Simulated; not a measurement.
# O8Tl2La2Ti2, a composed functional: a self-consistent calculation at fixed positions

Program: an electronic-structure code (development build), plane waves with its own PAW datasets. The cell is a known structure type with other elements put in, then strained and with its atoms displaced. It was generated, and needn't be a real material.

## Input

Lengths are in Å, energies in eV and positions fractional. Keys for the starting density, mixing and convergence are left out.

```yaml
crystal:
  lattice:
    - [3.939786, -0.001121, -0.00922]
    - [-0.001121, 3.930857, 0.001884]
    - [-0.032664, 0.006676, 13.94653]
  atoms:
    - { symbol: O, position: [0.010114, 0.988248, 0.242346] }
    - { symbol: O, position: [0.499085, 0.502171, 0.239261] }
    - { symbol: O, position: [0.511533, 0.477869, 0.764026] }
    - { symbol: O, position: [0.002964, 0.985283, 0.75413] }
    - { symbol: Tl, position: [0.983363, 0.517124, 0.57602] }
    - { symbol: Tl, position: [0.472841, 0.013452, 0.422505] }
    - { symbol: La, position: [0.005727, 0.500861, 0.889671] }
    - { symbol: La, position: [0.521386, 0.987182, 0.109508] }
    - { symbol: Ti, position: [0.003939, 0.495075, 0.277394], spin: 1.0 }
    - { symbol: Ti, position: [0.499118, 0.002058, 0.721418], spin: 1.0 }
    - { symbol: O, position: [0.998131, 0.511271, 0.076429] }
    - { symbol: O, position: [0.504018, 0.012436, 0.923303] }
    - { symbol: O, position: [0.995933, 0.514234, 0.40322] }
    - { symbol: O, position: [0.534968, 0.989951, 0.598724] }
kpoints:
  mp_grid: { grid: [5, 5, 2], shift: [0.5, 0.0, 0.0] }
magnetization:
  spin_polarized: true
scf:
  occupations: { method: fermi_dirac }
hamiltonian:
  pseudopotentials: { kind: paw }
  xc:
    exchange: { pbe: { weight: 1.0, kappa: 1.09, mu: 0.2189 } }
    correlation: { pbe: 1.0 }
basis:
  ecutwfc: 420
```

## Result

- Free energy: -44977.0279 eV per cell, -3212.6448 eV per atom (its zero depends on the PAW datasets)
- Energy extrapolated to zero smearing: -44977.0279 eV per cell
- Valence electrons: 120
- k-points at the start of the run: 26
- Spin: collinear, with every site's spin moment under 0.01 μB

Electrons near each atom are the smooth valence density's integral over a sphere (radii in Å: O 0.95, Tl 1.40, La 1.40, Ti 1.40). The spheres may overlap, only waves up to 11 Å⁻¹ are summed, and the values aren't ionic charges.

| Atom | Electrons |
|---|---|
| O 1 | 5.67 |
| O 2 | 5.67 |
| O 3 | 5.67 |
| O 4 | 5.67 |
| Tl 5 | 11.24 |
| Tl 6 | 11.23 |
| La 7 | 8.06 |
| La 8 | 8.06 |
| Ti 9 | 11.77 |
| Ti 10 | 11.91 |
| O 11 | 5.55 |
| O 12 | 5.55 |
| O 13 | 5.69 |
| O 14 | 5.72 |

Long-wave Fourier components of the smooth valence density, as its integral over the cell times exp(-iG·r), in electrons:

| h k l | d, Å | Re | Im |
|---|---|---|---|
| 0 0 1 | 13.946 | -8.07 | -0.01 |
| 0 0 2 | 6.973 | -16.2 | -0.07 |
| 0 0 3 | 4.649 | 1.05 | 0.00 |
| 1 0 0 | 3.940 | 0.25 | 1.09 |
| 0 1 0 | 3.931 | 0.03 | 1.26 |
| 1 0 -1 | 3.796 | 1.27 | 12.2 |
| 1 0 1 | 3.787 | -2.44 | -11.9 |
| 0 1 1 | 3.784 | 0.06 | 11.7 |
| 0 1 -1 | 3.783 | -0.93 | -12.5 |
| 0 0 4 | 3.487 | 5.21 | 0.21 |
| 1 0 -2 | 3.437 | -3.23 | -2.14 |
| 0 1 2 | 3.426 | 2.01 | -3.09 |
| 1 0 2 | 3.423 | 3.51 | 3.32 |
| 0 1 -2 | 3.423 | -2.53 | 4.15 |

This state isn't known to be the ground state.
